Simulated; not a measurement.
# LaB, a composed functional: a self-consistent calculation at fixed positions

Program: an electronic-structure code (development build), plane waves with its own PAW datasets. The cell is a known structure type with other elements put in, then strained and with its atoms displaced. It was generated, and needn't be a real material.

## Input

Lengths are in Å, energies in eV and positions fractional. Keys for the starting density, mixing and convergence are left out.

```yaml
crystal:
  lattice:
    - [-0.00038, 2.524585, 2.524928]
    - [2.524572, -0.001312, 2.52586]
    - [2.52532, 2.526266, -0.002061]
  atoms:
    - { symbol: La, position: [0.981119, 0.993162, 0.057063] }
    - { symbol: B, position: [0.470257, 0.516644, 0.500516] }
kpoints:
  mp_grid: { grid: [6, 6, 6], shift: [0.0, 0.0, 0.0] }
magnetization:
  spin_polarized: false
scf:
  occupations: { method: methfessel_paxton, width: 0.0102 }
  lower_state_search: "off"
hamiltonian:
  pseudopotentials: { kind: paw }
  xc: { exchange: rpw86, correlation: lyp }
basis:
  ecutwfc: 420
```

## Result

- Free energy: -6456.8252 eV per cell, -3228.4126 eV per atom (its zero depends on the PAW datasets)
- Energy extrapolated to zero smearing: -6456.8252 eV per cell
- Valence electrons: 14
- k-points at the start of the run: 112
- Spin: not polarised

Electrons near each atom are the smooth valence density's integral over a sphere (radii in Å: La 1.40, B 1.15). The spheres may overlap, only waves up to 11 Å⁻¹ are summed, and the values aren't ionic charges.

| Atom | Electrons |
|---|---|
| La 1 | 8.69 |
| B 2 | 2.98 |

Long-wave Fourier components of the smooth valence density, as its integral over the cell times exp(-iG·r), in electrons:

| h k l | d, Å | Re | Im |
|---|---|---|---|
| 0 0 1 | 2.918 | 2.16 | -1.40 |
| 0 1 0 | 2.917 | 2.42 | 0.34 |
| 1 0 0 | 2.916 | 2.41 | 0.18 |
| 1 1 1 | 2.915 | 2.34 | -0.91 |
| 1 1 0 | 2.526 | 3.96 | 0.55 |
| 1 0 1 | 2.526 | 3.94 | -0.41 |
| 0 1 1 | 2.525 | 3.86 | -0.98 |
| 0 1 -1 | 1.787 | 0.99 | 0.27 |
| 1 0 -1 | 1.786 | 0.95 | 0.41 |
| 1 1 2 | 1.786 | 0.93 | -0.38 |
| 1 -1 0 | 1.786 | 1.04 | 0.14 |
| 1 2 1 | 1.786 | 1.03 | -0.13 |
| 2 1 1 | 1.785 | 1.04 | 0.01 |
| 1 1 -1 | 1.524 | 0.08 | 0.04 |

This state isn't known to be the ground state.
